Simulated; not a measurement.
# NdAs, r2SCAN: a self-consistent calculation at fixed positions

Program: an electronic-structure code (development build), plane waves with its own PAW datasets. The cell is a known structure type with other elements put in, at an estimated volume. It was generated, and needn't be a real material.

## Input

Lengths are in Å, energies in eV and positions fractional. Keys for the starting density, mixing and convergence are left out.

```yaml
crystal:
  lattice:
    - [0.0, 3.107915, 3.107915]
    - [3.107915, 0.0, 3.107915]
    - [3.107915, 3.107915, 0.0]
  atoms:
    - { symbol: Nd, position: [0.0, 0.0, 0.0] }
    - { symbol: As, position: [0.5, 0.5, 0.5] }
kpoints:
  mp_grid: { grid: [5, 5, 5], shift: [0.0, 0.0, 0.0] }
magnetization:
  spin_polarized: false
scf:
  occupations: { method: fermi_dirac, width: 0.1058 }
  lower_state_search: standard
hamiltonian:
  pseudopotentials: { kind: paw }
  xc: r2scan
basis:
  ecutwfc: 500
```

## Result

- Free energy: -12210.2759 eV per cell, -6105.1379 eV per atom (its zero depends on the PAW datasets)
- Energy extrapolated to zero smearing: -12210.0764 eV per cell
- Valence electrons: 29
- k-points at the start of the run: 63 (the crystal's symmetry wasn't imposed)
- Spin: not polarised

Electrons near each atom are the smooth valence density's integral over a sphere (radii in Å: Nd 1.40, As 1.40). The spheres may overlap, only waves up to 11 Å⁻¹ are summed, and the values aren't ionic charges.

| Atom | Electrons |
|---|---|
| Nd 1 | 11.39 |
| As 2 | 14.14 |

Long-wave Fourier components of the smooth valence density, as its integral over the cell times exp(-iG·r), in electrons:

| h k l | d, Å | Re | Im |
|---|---|---|---|
| 0 0 1 | 3.589 | -3.40 | 0.00 |
| 0 1 0 | 3.589 | -3.38 | 0.00 |
| 1 0 0 | 3.589 | -3.40 | 0.00 |
| 1 1 1 | 3.589 | -3.40 | 0.00 |
| 0 1 1 | 3.108 | 17.1 | 0.00 |
| 1 0 1 | 3.108 | 17.1 | 0.00 |
| 1 1 0 | 3.108 | 17.1 | 0.00 |
| 0 1 -1 | 2.198 | 11.7 | 0.00 |
| 1 0 -1 | 2.198 | 11.8 | 0.00 |
| 1 1 2 | 2.198 | 11.8 | 0.00 |
| 1 2 1 | 2.198 | 11.7 | 0.00 |
| 1 -1 0 | 2.198 | 11.7 | 0.00 |
| 2 1 1 | 2.198 | 11.8 | 0.00 |
| 0 1 2 | 1.874 | -3.90 | 0.00 |

This state isn't known to be the ground state.
